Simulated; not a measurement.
# In2Au4Pr2, PBE: a self-consistent calculation at fixed positions

Program: an electronic-structure code (development build), plane waves with its own PAW datasets. The cell is a slab in vacuum. It was generated, and needn't be a real material.

## Input

Lengths are in Å, energies in eV and positions fractional. Keys for the starting density, mixing and convergence are left out.

```yaml
crystal:
  lattice:
    - [5.046125, 0.0, 0.0]
    - [2.569729, -4.347432, 0.0]
    - [0.0, 0.0, 15.956524]
  atoms:
    - { symbol: In, position: [0.157841, 0.047893, 0.098885] }
    - { symbol: In, position: [0.425063, 0.481487, 0.340028] }
    - { symbol: Au, position: [0.498048, 0.431849, 0.162144] }
    - { symbol: Au, position: [0.762407, 0.899992, 0.421383] }
    - { symbol: Au, position: [0.81276, 0.804672, 0.032176] }
    - { symbol: Au, position: [0.142554, 0.159754, 0.288377] }
    - { symbol: Pr, position: [0.809183, 0.805519, 0.240396] }
    - { symbol: Pr, position: [0.153454, 0.095905, 0.469655] }
kpoints:
  mp_grid: { grid: [4, 4, 1], shift: [0.5, 0.0, 0.0] }
magnetization:
  spin_polarized: false
scf:
  occupations: { method: fermi_dirac }
  lower_state_search: "off"
hamiltonian:
  pseudopotentials: { kind: paw }
  xc: pbe
basis:
  ecutwfc: 420
```

## Result

- Free energy: -77662.5498 eV per cell, -9707.8187 eV per atom (its zero depends on the PAW datasets)
- Energy extrapolated to zero smearing: -77662.0275 eV per cell
- Valence electrons: 128
- k-points at the start of the run: 8
- Spin: not polarised

Electrons near each atom are the smooth valence density's integral over a sphere (radii in Å: In 1.40, Au 1.40, Pr 1.40). The spheres may overlap, only waves up to 11 Å⁻¹ are summed, and the values aren't ionic charges.

| Atom | Electrons |
|---|---|
| In 1 | 11.35 |
| In 2 | 11.54 |
| Au 3 | 17.82 |
| Au 4 | 17.96 |
| Au 5 | 17.69 |
| Au 6 | 17.96 |
| Pr 7 | 10.49 |
| Pr 8 | 10.49 |

Long-wave Fourier components of the smooth valence density, as the integral over the cell of the density times exp(-iG·r), in electrons:

| h k l | d, Å | Re | Im |
|---|---|---|---|
| 0 0 1 | 15.957 | -0.78 | -79.6 |
| 0 0 2 | 7.978 | 0.43 | 2.81 |
| 0 0 3 | 5.319 | 4.18 | -22.1 |
| 1 1 0 | 4.385 | -5.65 | 8.51 |
| 0 1 0 | 4.347 | 20.8 | 3.24 |
| 1 0 0 | 4.344 | 5.61 | 5.37 |
| 1 1 1 | 4.228 | 4.41 | 0.10 |
| 1 1 -1 | 4.228 | -0.92 | 6.26 |
| 0 1 1 | 4.194 | -14.6 | 4.64 |
| 0 1 -1 | 4.194 | -2.18 | 13.1 |
| 1 0 1 | 4.191 | -4.64 | 7.96 |
| 1 0 -1 | 4.191 | 2.81 | 3.51 |
| 0 0 4 | 3.989 | 3.84 | -2.89 |
| 1 1 2 | 3.843 | -16.1 | -2.54 |

This state isn't known to be the ground state. Spin polarisation was switched off, and a magnetic state may lie much lower.
